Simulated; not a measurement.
# Ca2Mg4Bi4, a composed functional: a self-consistent calculation at fixed positions

Program: an electronic-structure code (development build), plane waves with its own PAW datasets. The cell is a known structure type with other elements put in, at an estimated volume, with no exact symmetry. It was generated, and needn't be a real material.

## Input

Lengths are in Å, energies in eV and positions fractional. Keys for the starting density, mixing and convergence are left out.

```yaml
crystal:
  lattice:
    - [7.3798323, 4.18234393, 0.03990454]
    - [-2.4699441, 4.19966333, -0.01147593]
    - [4.96650027, -0.00609866, 7.91995474]
  atoms:
    - { symbol: Ca, position: [0.992766, 0.994412, 0.003155] }
    - { symbol: Ca, position: [0.493664, 0.498888, 0.008071] }
    - { symbol: Mg, position: [0.349357, 0.323028, 0.637313] }
    - { symbol: Mg, position: [0.849037, 0.809077, 0.638574] }
    - { symbol: Mg, position: [0.159269, 0.177225, 0.36493] }
    - { symbol: Mg, position: [0.639253, 0.693678, 0.383669] }
    - { symbol: Bi, position: [0.041635, 0.605833, 0.247491] }
    - { symbol: Bi, position: [0.54705, 0.116917, 0.243549] }
    - { symbol: Bi, position: [0.4469, 0.833819, 0.763682] }
    - { symbol: Bi, position: [0.949711, 0.368413, 0.76325] }
kpoints:
  mp_grid: { grid: [3, 4, 3], shift: [0.0, 0.5, 0.0] }
magnetization:
  spin_polarized: false
scf:
  occupations: { method: fermi_dirac }
  lower_state_search: "off"
hamiltonian:
  pseudopotentials: { kind: paw }
  xc: { exchange: { slater: 0.77, rpw86: 0.23 }, correlation: pbe }
basis:
  ecutwfc: 420
```

## Result

- Free energy: -59549.5717 eV per cell, -5954.9572 eV per atom (its zero depends on the PAW datasets)
- Energy extrapolated to zero smearing: -59549.5696 eV per cell
- Valence electrons: 120
- k-points at the start of the run: 18
- Spin: not polarised

Electrons near each atom are the smooth valence density's integral over a sphere (radii in Å: Ca 1.40, Mg 1.40, Bi 1.40). The spheres may overlap, only waves up to 11 Å⁻¹ are summed, and the values aren't ionic charges.

| Atom | Electrons |
|---|---|
| Ca 1 | 8.31 |
| Ca 2 | 8.31 |
| Mg 3 | 8.82 |
| Mg 4 | 8.79 |
| Mg 5 | 8.79 |
| Mg 6 | 8.79 |
| Bi 7 | 12.94 |
| Bi 8 | 12.96 |
| Bi 9 | 12.98 |
| Bi 10 | 12.95 |

Long-wave Fourier components of the smooth valence density, as its integral over the cell times exp(-iG·r), in electrons:

| h k l | d, Å | Re | Im |
|---|---|---|---|
| 0 0 1 | 7.894 | -4.29 | 0.28 |
| 1 0 1 | 7.501 | 0.32 | 0.46 |
| 1 0 0 | 7.442 | -0.73 | -0.41 |
| 0 1 -1 | 4.661 | 2.93 | 1.70 |
| 0 1 0 | 4.649 | -2.38 | 1.70 |
| 1 0 2 | 4.491 | -0.58 | 1.45 |
| 1 0 -1 | 4.453 | 1.25 | -0.36 |
| 1 -1 1 | 4.254 | -25.0 | 3.22 |
| 2 0 1 | 4.241 | -24.0 | 0.73 |
| 1 1 0 | 4.195 | -20.5 | -1.64 |
| 0 0 2 | 3.947 | -29.5 | 1.42 |
| 1 -1 2 | 3.758 | 35.0 | -4.71 |
| 2 0 2 | 3.750 | 8.42 | -1.46 |
| 1 -1 0 | 3.731 | 9.23 | 3.71 |

This state isn't known to be the ground state.
